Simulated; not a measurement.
# Ge2YbSe2, PBE: a self-consistent calculation at fixed positions

Program: an electronic-structure code (development build), plane waves with its own PAW datasets. The cell is a known structure type with other elements put in, then strained and with its atoms displaced. It was generated, and needn't be a real material.

## Input

Lengths are in Å, energies in eV and positions fractional. Keys for the starting density, mixing and convergence are left out.

```yaml
crystal:
  lattice:
    - [-0.007326, 4.489359, -0.001812]
    - [4.492633, -0.007326, -0.009948]
    - [2.254979, 2.243261, -5.550168]
  atoms:
    - { symbol: Ge, position: [0.372673, 0.369739, 0.24433] }
    - { symbol: Ge, position: [0.605759, 0.616594, 0.752946] }
    - { symbol: Yb, position: [0.011424, 0.993904, 0.003824] }
    - { symbol: Se, position: [0.75282, 0.258142, 0.508754] }
    - { symbol: Se, position: [0.250051, 0.762735, 0.4977] }
kpoints:
  mp_grid: { grid: [4, 4, 3], shift: [0.0, 0.0, 0.0] }
magnetization:
  spin_polarized: false
scf:
  occupations: { method: fermi_dirac, width: 0.147 }
  lower_state_search: "off"
hamiltonian:
  pseudopotentials: { kind: paw }
  xc: pbe
basis:
  ecutwfc: 420
```

## Result

- Free energy: -33323.3216 eV per cell, -6664.6643 eV per atom (its zero depends on the PAW datasets)
- Energy extrapolated to zero smearing: -33323.1508 eV per cell
- Valence electrons: 84
- k-points at the start of the run: 26
- Spin: not polarised

Electrons near each atom are the smooth valence density's integral over a sphere (radii in Å: Ge 1.40, Yb 1.40, Se 1.40). The spheres may overlap, only waves up to 11 Å⁻¹ are summed, and the values aren't ionic charges.

| Atom | Electrons |
|---|---|
| Ge 1 | 12.83 |
| Ge 2 | 12.87 |
| Yb 3 | 21.84 |
| Se 4 | 15.07 |
| Se 5 | 15.07 |

Long-wave Fourier components of the smooth valence density, as its integral over the cell times exp(-iG·r), in electrons:

| h k l | d, Å | Re | Im |
|---|---|---|---|
| 0 0 1 | 5.544 | -6.57 | 0.07 |
| 0 1 1 | 4.170 | 3.46 | -0.60 |
| 1 0 1 | 4.162 | 2.46 | -2.99 |
| 1 0 0 | 4.160 | 2.59 | -2.52 |
| 0 1 0 | 4.157 | 3.40 | 0.02 |
| 1 -1 0 | 3.181 | 14.2 | -2.65 |
| 1 1 1 | 3.170 | 14.2 | 3.52 |
| 0 1 2 | 2.861 | 27.4 | 0.69 |
| 1 0 2 | 2.855 | 30.6 | -0.91 |
| 1 0 -1 | 2.852 | 28.5 | -0.07 |
| 0 1 -1 | 2.848 | 27.5 | 1.44 |
| 0 0 2 | 2.772 | 17.9 | -1.91 |
| 1 -1 -1 | 2.762 | 37.4 | 0.26 |
| 1 1 2 | 2.757 | 35.7 | -3.65 |

This state isn't known to be the ground state.
